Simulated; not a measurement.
# Ru4Lu4Si4, PBE: a self-consistent calculation at fixed positions

Program: an electronic-structure code (development build), plane waves with its own PAW datasets. The cell is a known structure type with other elements put in, at an estimated volume. It was generated, and needn't be a real material.

## Input

Lengths are in Å, energies in eV and positions fractional. Keys for the starting density, mixing and convergence are left out.

```yaml
crystal:
  lattice:
    - [6.537151, 0.0, 0.0]
    - [0.0, 4.065045, 0.0]
    - [0.0, 0.0, 7.310977]
  atoms:
    - { symbol: Ru, position: [0.34135, 0.25, 0.43765] }
    - { symbol: Ru, position: [0.15865, 0.75, 0.93765] }
    - { symbol: Ru, position: [0.84135, 0.25, 0.06235] }
    - { symbol: Ru, position: [0.65865, 0.75, 0.56235] }
    - { symbol: Lu, position: [0.99114, 0.25, 0.6864] }
    - { symbol: Lu, position: [0.50886, 0.75, 0.1864] }
    - { symbol: Lu, position: [0.49114, 0.25, 0.8136] }
    - { symbol: Lu, position: [0.00886, 0.75, 0.3136] }
    - { symbol: Si, position: [0.206, 0.25, 0.1151] }
    - { symbol: Si, position: [0.294, 0.75, 0.6151] }
    - { symbol: Si, position: [0.706, 0.25, 0.3849] }
    - { symbol: Si, position: [0.794, 0.75, 0.8849] }
kpoints:
  mp_grid: { grid: [3, 5, 3], shift: [0.5, 0.0, 0.0] }
magnetization:
  spin_polarized: false
scf:
  occupations: { method: methfessel_paxton, width: 0.0589 }
  lower_state_search: "off"
hamiltonian:
  pseudopotentials: { kind: paw }
  xc: pbe
basis:
  ecutwfc: 420
```

## Result

- Free energy: -84997.0299 eV per cell, -7083.0858 eV per atom (its zero depends on the PAW datasets)
- Energy extrapolated to zero smearing: -84997.0290 eV per cell
- Valence electrons: 180
- k-points at the start of the run: 12
- Spin: not polarised

Electrons near each atom are the smooth valence density's integral over a sphere (radii in Å: Ru 1.40, Lu 1.40, Si 1.40). The spheres may overlap, only waves up to 11 Å⁻¹ are summed, and the values aren't ionic charges.

| Atom | Electrons |
|---|---|
| Ru 1 | 15.47 |
| Ru 2 | 15.47 |
| Ru 3 | 15.47 |
| Ru 4 | 15.47 |
| Lu 5 | 23.10 |
| Lu 6 | 23.10 |
| Lu 7 | 23.10 |
| Lu 8 | 23.10 |
| Si 9 | 3.90 |
| Si 10 | 3.90 |
| Si 11 | 3.90 |
| Si 12 | 3.90 |

Long-wave Fourier components of the smooth valence density, as its integral over the cell times exp(-iG·r), in electrons:

| h k l | d, Å | Re | Im |
|---|---|---|---|
| 1 0 1 | 4.873 | -4.60 | 0.00 |
| 1 0 -1 | 4.873 | -4.60 | 0.00 |
| 0 0 2 | 3.655 | -20.3 | 0.00 |
| 0 1 1 | 3.553 | 48.0 | 0.00 |
| 0 1 -1 | 3.553 | -48.0 | 0.00 |
| 2 0 0 | 3.269 | 49.8 | 0.00 |
| 1 0 2 | 3.191 | 22.1 | 0.00 |
| 1 0 -2 | 3.191 | -22.1 | 0.00 |
| 1 1 1 | 3.122 | 26.2 | 0.00 |
| 1 1 -1 | 3.122 | 26.2 | 0.00 |
| 1 -1 1 | 3.122 | -26.2 | 0.00 |
| 1 -1 -1 | 3.122 | -26.2 | 0.00 |
| 2 0 1 | 2.984 | 4.82 | 0.00 |
| 2 0 -1 | 2.984 | -4.82 | 0.00 |

This state isn't known to be the ground state.
